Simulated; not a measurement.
# F6KRb2Bi, PBE: a self-consistent calculation at fixed positions

Program: an electronic-structure code (development build), plane waves with its own PAW datasets. The cell is strained, with displaced atoms. It was generated, and needn't be a real material.

## Input

Lengths are in Å, energies in eV and positions fractional. Keys for the starting density, mixing and convergence are left out.

```yaml
crystal:
  lattice:
    - [0.020339, 4.665223, 4.672731]
    - [4.665843, 0.01035, 4.68272]
    - [4.662119, 4.671488, 0.014074]
  atoms:
    - { symbol: F, position: [0.759447, 0.253768, 0.220114] }
    - { symbol: F, position: [0.228296, 0.745602, 0.232357] }
    - { symbol: F, position: [0.260765, 0.778371, 0.754187] }
    - { symbol: F, position: [0.780745, 0.225367, 0.734709] }
    - { symbol: F, position: [0.267517, 0.205421, 0.787265] }
    - { symbol: F, position: [0.769952, 0.762836, 0.21621] }
    - { symbol: K, position: [0.456105, 0.499693, 0.519961] }
    - { symbol: Rb, position: [0.254227, 0.236153, 0.250874] }
    - { symbol: Rb, position: [0.77387, 0.790414, 0.714046] }
    - { symbol: Bi, position: [0.956612, 0.009254, 0.99266] }
kpoints:
  mp_grid: { grid: [4, 4, 4], shift: [0.0, 0.0, 0.5] }
magnetization:
  spin_polarized: false
scf:
  occupations: { method: fermi_dirac }
  lower_state_search: "off"
hamiltonian:
  pseudopotentials: { kind: paw }
  xc: pbe
basis:
  ecutwfc: 420
```

## Result

- Free energy: -25327.7663 eV per cell, -2532.7766 eV per atom (its zero depends on the PAW datasets)
- Energy extrapolated to zero smearing: -25327.7663 eV per cell
- Valence electrons: 84
- k-points at the start of the run: 32
- Spin: not polarised

Electrons near each atom are the smooth valence density's integral over a sphere (radii in Å: F 0.96, K 1.40, Rb 1.40, Bi 1.40). The spheres may overlap, only waves up to 11 Å⁻¹ are summed, and the values aren't ionic charges.

| Atom | Electrons |
|---|---|
| F 1 | 6.69 |
| F 2 | 6.68 |
| F 3 | 6.70 |
| F 4 | 6.74 |
| F 5 | 6.69 |
| F 6 | 6.73 |
| K 7 | 7.99 |
| Rb 8 | 7.43 |
| Rb 9 | 7.44 |
| Bi 10 | 12.89 |

Long-wave Fourier components of the smooth valence density, as its integral over the cell times exp(-iG·r), in electrons:

| h k l | d, Å | Re | Im |
|---|---|---|---|
| 1 1 1 | 5.401 | 5.99 | 1.84 |
| 0 1 0 | 5.385 | 10.9 | -0.66 |
| 0 0 1 | 5.379 | 7.38 | 1.34 |
| 1 0 0 | 5.370 | 7.26 | 0.84 |
| 1 1 0 | 4.671 | 18.2 | 5.12 |
| 1 0 1 | 4.663 | 17.4 | 1.73 |
| 0 1 1 | 4.654 | 18.1 | 2.63 |
| 1 2 1 | 3.305 | 11.5 | 5.46 |
| 2 1 1 | 3.301 | 10.2 | 3.73 |
| 1 1 2 | 3.300 | 12.0 | -0.36 |
| 0 1 -1 | 3.299 | 12.0 | -5.11 |
| 1 0 -1 | 3.288 | 11.1 | 3.63 |
| 1 -1 0 | 3.288 | 11.0 | 2.67 |
| 2 2 1 | 2.821 | 8.09 | 0.67 |

This state isn't known to be the ground state.
